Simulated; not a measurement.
# Ga2F8Sr2, a composed functional: a self-consistent calculation at fixed positions

Program: an electronic-structure code (development build), plane waves with its own PAW datasets. The cell is a known structure type with other elements put in, at an estimated volume. It was generated, and needn't be a real material.

## Input

Lengths are in Å, energies in eV and positions fractional. Keys for the starting density, mixing and convergence are left out.

```yaml
crystal:
  lattice:
    - [0.0, 5.817401, 0.0]
    - [5.817401, 0.0, 0.0]
    - [2.908701, 2.908701, -5.59898]
  atoms:
    - { symbol: Ga, position: [0.0, 0.0, 0.0] }
    - { symbol: Ga, position: [0.5, 0.5, 0.0] }
    - { symbol: F, position: [0.4424, 0.4424, 0.7524] }
    - { symbol: F, position: [0.5576, 0.1948, 0.2476] }
    - { symbol: F, position: [0.8052, 0.8052, 0.7524] }
    - { symbol: F, position: [0.1948, 0.5576, 0.2476] }
    - { symbol: F, position: [0.9424, 0.3052, 0.7524] }
    - { symbol: F, position: [0.0576, 0.0576, 0.2476] }
    - { symbol: F, position: [0.3052, 0.9424, 0.7524] }
    - { symbol: F, position: [0.6948, 0.6948, 0.2476] }
    - { symbol: Sr, position: [0.75, 0.25, 0.5] }
    - { symbol: Sr, position: [0.25, 0.75, 0.5] }
kpoints:
  mp_grid: { grid: [4, 4, 3], shift: [0.5, 0.5, 0.5] }
magnetization:
  spin_polarized: false
scf:
  occupations: { method: fermi_dirac }
  lower_state_search: "off"
hamiltonian:
  pseudopotentials: { kind: paw }
  xc: { exchange: { pbe: 0.87, b88: 0.13 }, correlation: pbe }
basis:
  ecutwfc: 420
```

## Result

- Free energy: -21141.4420 eV per cell, -1761.7868 eV per atom (its zero depends on the PAW datasets)
- Energy extrapolated to zero smearing: -21141.3747 eV per cell
- Valence electrons: 102
- k-points at the start of the run: 16
- Spin: not polarised

Electrons near each atom are the smooth valence density's integral over a sphere (radii in Å: Ga 1.40, F 0.96, Sr 1.40). The spheres may overlap, only waves up to 11 Å⁻¹ are summed, and the values aren't ionic charges.

| Atom | Electrons |
|---|---|
| Ga 1 | 11.95 |
| Ga 2 | 11.95 |
| F 3 | 6.69 |
| F 4 | 6.69 |
| F 5 | 6.69 |
| F 6 | 6.69 |
| F 7 | 6.69 |
| F 8 | 6.69 |
| F 9 | 6.69 |
| F 10 | 6.69 |
| Sr 11 | 7.99 |
| Sr 12 | 7.99 |

Long-wave Fourier components of the smooth valence density, as its integral over the cell times exp(-iG·r), in electrons:

| h k l | d, Å | Re | Im |
|---|---|---|---|
| 0 0 1 | 5.599 | 8.28 | 0.00 |
| 1 1 1 | 4.114 | 16.8 | 0.00 |
| 1 -1 0 | 4.114 | 16.8 | 0.00 |
| 1 1 0 | 3.315 | 29.3 | 0.00 |
| 1 1 2 | 3.315 | 29.3 | 0.00 |
| 1 -1 1 | 3.315 | 29.3 | 0.00 |
| 1 -1 -1 | 3.315 | 29.3 | 0.00 |
| 0 2 1 | 2.909 | -1.55 | 0.00 |
| 2 0 1 | 2.909 | -1.55 | 0.00 |
| 0 0 2 | 2.800 | -16.5 | 0.00 |
| 0 2 0 | 2.581 | 8.42 | 0.00 |
| 2 0 0 | 2.581 | 8.42 | 0.00 |
| 2 0 2 | 2.581 | 8.42 | 0.00 |
| 0 2 2 | 2.581 | 8.42 | 0.00 |

This state isn't known to be the ground state.
